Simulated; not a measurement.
# Te2LuK, a composed functional: a self-consistent calculation at fixed positions

Program: an electronic-structure code (development build), plane waves with its own PAW datasets. The cell is a known structure type with other elements put in, at an estimated volume, with no exact symmetry. It was generated, and needn't be a real material.

## Input

Lengths are in Å, energies in eV and positions fractional. Keys for the starting density, mixing and convergence are left out.

```yaml
crystal:
  lattice:
    - [4.14775294, -0.0095059, 0.05148466]
    - [-2.08210947, 3.61566938, -0.06235311]
    - [0.10362669, -2.48785635, 8.00914652]
  atoms:
    - { symbol: Te, position: [0.231794, 0.462565, 0.697282] }
    - { symbol: Te, position: [0.753167, 0.531107, 0.300476] }
    - { symbol: Lu, position: [0.514297, 0.009053, 0.49967] }
    - { symbol: K, position: [0.011622, 0.992513, 0.997286] }
kpoints:
  mp_grid: { grid: [5, 5, 3], shift: [0.5, 0.0, 0.5] }
magnetization:
  spin_polarized: false
scf:
  occupations: { method: gaussian, width: 0.2469 }
  lower_state_search: "off"
hamiltonian:
  pseudopotentials: { kind: paw }
  xc: { exchange: slater, correlation: pbe }
basis:
  ecutwfc: 420
```

## Result

- Free energy: -29426.8594 eV per cell, -7356.7149 eV per atom (its zero depends on the PAW datasets)
- Energy extrapolated to zero smearing: -29426.8593 eV per cell
- Valence electrons: 66
- k-points at the start of the run: 38
- Spin: not polarised

Electrons near each atom are the smooth valence density's integral over a sphere (radii in Å: Te 1.40, Lu 1.40, K 1.40). The spheres may overlap, only waves up to 11 Å⁻¹ are summed, and the values aren't ionic charges.

| Atom | Electrons |
|---|---|
| Te 1 | 14.28 |
| Te 2 | 14.28 |
| Lu 3 | 23.02 |
| K 4 | 7.85 |

Long-wave Fourier components of the smooth valence density, as its integral over the cell times exp(-iG·r), in electrons:

| h k l | d, Å | Re | Im |
|---|---|---|---|
| 0 0 1 | 7.982 | -24.7 | 0.02 |
| 0 0 2 | 3.991 | 7.31 | 0.03 |
| 0 1 -1 | 3.581 | -10.6 | 1.32 |
| 1 0 0 | 3.556 | -11.5 | 1.34 |
| 1 -1 0 | 3.546 | -9.81 | 0.02 |
| 1 -1 1 | 3.480 | 3.31 | -1.88 |
| 0 1 0 | 3.438 | 3.50 | -1.20 |
| 1 0 -1 | 3.428 | 3.67 | -3.03 |
| 0 1 -2 | 3.119 | 40.4 | -0.90 |
| 1 0 1 | 3.094 | 40.4 | -0.85 |
| 1 -1 -1 | 3.045 | 39.2 | -0.95 |
| 1 -1 2 | 2.923 | -3.21 | 0.44 |
| 1 0 -2 | 2.857 | -1.96 | 1.40 |
| 0 1 1 | 2.855 | -2.62 | 1.47 |

This state isn't known to be the ground state.
